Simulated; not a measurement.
# Sb2Mg2Ag2, PBE with spin-orbit coupling: a self-consistent calculation at fixed positions

Program: an electronic-structure code (development build), plane waves with its own PAW datasets. The cell is a crystal's, with a point defect. It was generated, and needn't be a real material.

## Input

Lengths are in Å, energies in eV and positions fractional. Keys for the starting density, mixing and convergence are left out.

```yaml
crystal:
  lattice:
    - [4.405082, 0.013192, 0.032125]
    - [0.013192, 4.405404, 0.022442]
    - [0.050075, 0.034982, 6.925055]
  atoms:
    - { symbol: Sb, position: [0.288498, 0.24344, 0.700455] }
    - { symbol: Mg, position: [0.714488, 0.768937, 0.245514] }
    - { symbol: Ag, position: [0.741871, 0.236395, 0.007463] }
    - { symbol: Ag, position: [0.277404, 0.751834, 0.014841] }
    - { symbol: Sb, position: [0.210566, 0.232573, 0.334204] }
    - { symbol: Mg, position: [0.768043, 0.744726, 0.683091] }
kpoints:
  mp_grid: { grid: [4, 4, 3], shift: [0.5, 0.0, 0.5] }
magnetization:
  noncollinear: true
  spin_orbit: true
scf:
  occupations: { method: fermi_dirac }
hamiltonian:
  pseudopotentials: { kind: paw_fr }
  xc: pbe
basis:
  ecutwfc: 420
```

## Result

- Free energy: -32006.7999 eV per cell, -5334.4667 eV per atom (its zero depends on the PAW datasets)
- Energy extrapolated to zero smearing: -32006.7634 eV per cell
- Valence electrons: 88
- k-points at the start of the run: 24
- Spin: spinor wavefunctions, with every site's spin moment under 0.01 μB

Electrons near each atom are the smooth valence density's integral over a sphere (radii in Å: Sb 1.40, Mg 1.40, Ag 1.40). The spheres may overlap, only waves up to 11 Å⁻¹ are summed, and the values aren't ionic charges.

| Atom | Electrons |
|---|---|
| Sb 1 | 13.21 |
| Mg 2 | 9.04 |
| Ag 3 | 18.07 |
| Ag 4 | 18.06 |
| Sb 5 | 13.16 |
| Mg 6 | 8.81 |

Long-wave Fourier components of the smooth valence density, as the integral over the cell of the density times exp(-iG·r), in electrons:

| h k l | d, Å | Re | Im |
|---|---|---|---|
| 0 0 1 | 6.924 | 20.5 | -2.08 |
| 0 1 0 | 4.405 | 3.94 | -6.39 |
| 1 0 0 | 4.405 | -4.30 | -5.76 |
| 1 0 1 | 3.741 | -3.33 | 3.74 |
| 0 1 1 | 3.734 | 3.12 | 3.67 |
| 0 1 -1 | 3.700 | -1.46 | 7.25 |
| 1 0 -1 | 3.692 | -4.93 | 7.24 |
| 0 0 2 | 3.462 | 1.98 | -7.07 |
| 1 1 0 | 3.124 | -6.19 | -2.15 |
| 1 -1 0 | 3.106 | 5.88 | 2.64 |
| 1 1 1 | 2.866 | 27.6 | -2.01 |
| 1 -1 1 | 2.837 | -26.5 | 4.91 |
| 1 -1 -1 | 2.830 | -39.8 | 1.06 |
| 1 1 -1 | 2.829 | 38.3 | 2.29 |

This state isn't known to be the ground state.
